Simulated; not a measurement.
# Fe2BiSbO6, a composed functional: a self-consistent calculation at fixed positions

Program: an electronic-structure code (development build), plane waves with its own PAW datasets. The cell is a known structure type with other elements put in, at an estimated volume. It was generated, and needn't be a real material.

## Input

Lengths are in Å, energies in eV and positions fractional. Keys for the starting density, mixing and convergence are left out.

```yaml
crystal:
  lattice:
    - [2.718931, 1.569774, 4.423343]
    - [-2.718931, 1.569774, 4.423343]
    - [0.0, -3.139549, 4.423343]
  atoms:
    - { symbol: Fe, position: [0.2511, 0.2511, 0.2511] }
    - { symbol: Fe, position: [0.7489, 0.7489, 0.7489] }
    - { symbol: Bi, position: [0.0, 0.0, 0.0] }
    - { symbol: Sb, position: [0.5, 0.5, 0.5] }
    - { symbol: O, position: [0.76354, 0.69998, 0.26791] }
    - { symbol: O, position: [0.26791, 0.76354, 0.69998] }
    - { symbol: O, position: [0.69998, 0.26791, 0.76354] }
    - { symbol: O, position: [0.23646, 0.30002, 0.73209] }
    - { symbol: O, position: [0.73209, 0.23646, 0.30002] }
    - { symbol: O, position: [0.30002, 0.73209, 0.23646] }
kpoints:
  mp_grid: { grid: [4, 4, 4], shift: [0.5, 0.5, 0.5] }
magnetization:
  spin_polarized: false
scf:
  occupations: { method: fermi_dirac, width: 0.04 }
  lower_state_search: "off"
hamiltonian:
  pseudopotentials: { kind: paw }
  xc: { exchange: b88, correlation: pbe }
basis:
  ecutwfc: 420
```

## Result

- Free energy: -31313.2636 eV per cell, -3131.3264 eV per atom (its zero depends on the PAW datasets)
- Energy extrapolated to zero smearing: -31313.1696 eV per cell
- Valence electrons: 98
- k-points at the start of the run: 12
- Spin: not polarised

Electrons near each atom are the smooth valence density's integral over a sphere (radii in Å: Fe 1.40, Bi 1.40, Sb 1.40, O 0.95). The spheres may overlap, only waves up to 11 Å⁻¹ are summed, and the values aren't ionic charges.

| Atom | Electrons |
|---|---|
| Fe 1 | 14.87 |
| Fe 2 | 14.87 |
| Bi 3 | 13.33 |
| Sb 4 | 16.16 |
| O 5 | 5.87 |
| O 6 | 5.87 |
| O 7 | 5.87 |
| O 8 | 5.87 |
| O 9 | 5.87 |
| O 10 | 5.87 |

Long-wave Fourier components of the smooth valence density, as its integral over the cell times exp(-iG·r), in electrons:

| h k l | d, Å | Re | Im |
|---|---|---|---|
| 0 0 1 | 4.438 | -4.30 | 0.00 |
| 0 1 0 | 4.438 | -4.30 | 0.00 |
| 1 0 0 | 4.438 | -4.30 | 0.00 |
| 1 1 1 | 4.423 | -3.69 | 0.00 |
| 0 1 1 | 3.840 | 4.49 | 0.00 |
| 1 0 1 | 3.840 | 4.49 | 0.00 |
| 1 1 0 | 3.840 | 4.49 | 0.00 |
| 0 1 -1 | 2.719 | 28.3 | 0.00 |
| 1 0 -1 | 2.719 | 28.3 | 0.00 |
| 1 -1 0 | 2.719 | 28.3 | 0.00 |
| 2 1 1 | 2.712 | 28.9 | 0.00 |
| 1 1 2 | 2.712 | 28.9 | 0.00 |
| 1 2 1 | 2.712 | 28.9 | 0.00 |
| 1 1 -1 | 2.318 | -0.46 | 0.00 |

This state isn't known to be the ground state.
